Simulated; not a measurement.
# Au2Rb2Se2, PBE: a self-consistent calculation at fixed positions

Program: an electronic-structure code (development build), plane waves with its own PAW datasets. The cell is strained, with displaced atoms. It was generated, and needn't be a real material.

## Input

Lengths are in Å, energies in eV and positions fractional. Keys for the starting density, mixing and convergence are left out.

```yaml
crystal:
  lattice:
    - [3.360679, 4.062318, -0.074642]
    - [3.455201, -4.139255, -0.028893]
    - [0.102954, 0.03703, -6.642291]
  atoms:
    - { symbol: Au, position: [0.025162, 0.02346, 0.02679] }
    - { symbol: Au, position: [0.014601, 0.022181, 0.498882] }
    - { symbol: Rb, position: [0.351662, 0.652913, 0.735132] }
    - { symbol: Rb, position: [0.647637, 0.450132, 0.240613] }
    - { symbol: Se, position: [0.843262, 0.185347, 0.768142] }
    - { symbol: Se, position: [0.179435, 0.770241, 0.27403] }
kpoints:
  mp_grid: { grid: [4, 4, 3], shift: [0.0, 0.5, 0.0] }
magnetization:
  spin_polarized: false
scf:
  occupations: { method: fermi_dirac }
  lower_state_search: "off"
hamiltonian:
  pseudopotentials: { kind: paw }
  xc: pbe
basis:
  ecutwfc: 420
```

## Result

- Free energy: -43774.6851 eV per cell, -7295.7808 eV per atom (its zero depends on the PAW datasets)
- Energy extrapolated to zero smearing: -43774.6850 eV per cell
- Valence electrons: 88
- k-points at the start of the run: 24
- Spin: not polarised

Electrons near each atom are the smooth valence density's integral over a sphere (radii in Å: Au 1.40, Rb 1.40, Se 1.40). The spheres may overlap, only waves up to 11 Å⁻¹ are summed, and the values aren't ionic charges.

| Atom | Electrons |
|---|---|
| Au 1 | 18.09 |
| Au 2 | 18.15 |
| Rb 3 | 7.47 |
| Rb 4 | 7.48 |
| Se 5 | 15.55 |
| Se 6 | 15.40 |

Long-wave Fourier components of the smooth valence density, as the integral over the cell of the density times exp(-iG·r), in electrons:

| h k l | d, Å | Re | Im |
|---|---|---|---|
| 0 0 1 | 6.640 | -1.03 | -2.94 |
| 0 1 0 | 5.300 | 29.1 | -0.13 |
| 1 0 0 | 5.181 | 37.5 | -5.00 |
| 0 1 1 | 4.176 | 17.8 | -0.81 |
| 1 0 1 | 4.147 | -13.7 | 1.92 |
| 0 1 -1 | 4.109 | -17.5 | -7.02 |
| 1 -1 0 | 4.100 | 11.0 | 4.39 |
| 1 0 -1 | 4.025 | 13.2 | 3.56 |
| 1 -1 1 | 3.507 | -24.8 | -1.40 |
| 1 -1 -1 | 3.470 | 26.3 | 2.58 |
| 1 1 0 | 3.406 | 56.1 | -8.20 |
| 0 0 2 | 3.320 | -7.09 | 0.66 |
| 1 1 1 | 3.069 | 1.46 | -2.47 |
| 1 1 -1 | 2.993 | -3.29 | -0.84 |

This state isn't known to be the ground state.
